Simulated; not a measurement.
# Sn4AuP2, r2SCAN: a self-consistent calculation at fixed positions

Program: an electronic-structure code (development build), plane waves with its own PAW datasets. The cell is a known structure type with other elements put in, at an estimated volume. It was generated, and needn't be a real material.

## Input

Lengths are in Å, energies in eV and positions fractional. Keys for the starting density, mixing and convergence are left out.

```yaml
crystal:
  lattice:
    - [5.185815, 0.0, 0.0]
    - [-2.592908, 4.491053, 0.0]
    - [0.0, -2.994032, 8.783505]
  atoms:
    - { symbol: Sn, position: [0.2075, 0.415, 0.6225] }
    - { symbol: Sn, position: [0.7925, 0.585, 0.3775] }
    - { symbol: Au, position: [0.0, 0.0, 0.0] }
    - { symbol: P, position: [0.0933, 0.1866, 0.2799] }
    - { symbol: P, position: [0.9067, 0.8134, 0.7201] }
    - { symbol: Sn, position: [0.4019, 0.8038, 0.2057] }
    - { symbol: Sn, position: [0.5981, 0.1962, 0.7943] }
kpoints:
  mp_grid: { grid: [4, 4, 2], shift: [0.0, 0.0, 0.5] }
magnetization:
  spin_polarized: false
scf:
  occupations: { method: fermi_dirac }
  lower_state_search: "off"
hamiltonian:
  pseudopotentials: { kind: paw }
  xc: r2scan
basis:
  ecutwfc: 500
```

## Result

- Free energy: -38833.2945 eV per cell, -5547.6135 eV per atom (its zero depends on the PAW datasets)
- Energy extrapolated to zero smearing: -38833.2070 eV per cell
- Valence electrons: 85
- k-points at the start of the run: 10
- Spin: not polarised

Electrons near each atom are the smooth valence density's integral over a sphere (radii in Å: Sn 1.40, Au 1.40, P 1.39). The spheres may overlap, only waves up to 11 Å⁻¹ are summed, and the values aren't ionic charges.

| Atom | Electrons |
|---|---|
| Sn 1 | 12.03 |
| Sn 2 | 12.03 |
| Au 3 | 17.81 |
| P 4 | 4.27 |
| P 5 | 4.27 |
| Sn 6 | 12.01 |
| Sn 7 | 12.01 |

Long-wave Fourier components of the smooth valence density, as its integral over the cell times exp(-iG·r), in electrons:

| h k l | d, Å | Re | Im |
|---|---|---|---|
| 0 0 1 | 8.784 | 4.79 | 0.00 |
| 1 -1 0 | 4.427 | 8.62 | 0.00 |
| 0 1 -1 | 4.427 | 8.63 | 0.00 |
| 1 0 0 | 4.427 | 8.62 | 0.00 |
| 0 0 2 | 4.392 | -7.79 | 0.00 |
| 1 0 -1 | 4.251 | 6.20 | 0.00 |
| 1 -1 1 | 4.251 | 6.20 | 0.00 |
| 0 1 0 | 4.251 | 6.20 | 0.00 |
| 1 0 1 | 3.711 | 4.45 | 0.00 |
| 1 -1 -1 | 3.711 | 4.45 | 0.00 |
| 0 1 -2 | 3.711 | 4.45 | 0.00 |
| 1 0 -2 | 3.418 | 44.0 | 0.00 |
| 1 -1 2 | 3.418 | 44.0 | 0.00 |
| 0 1 1 | 3.418 | 44.0 | 0.00 |

This state isn't known to be the ground state.
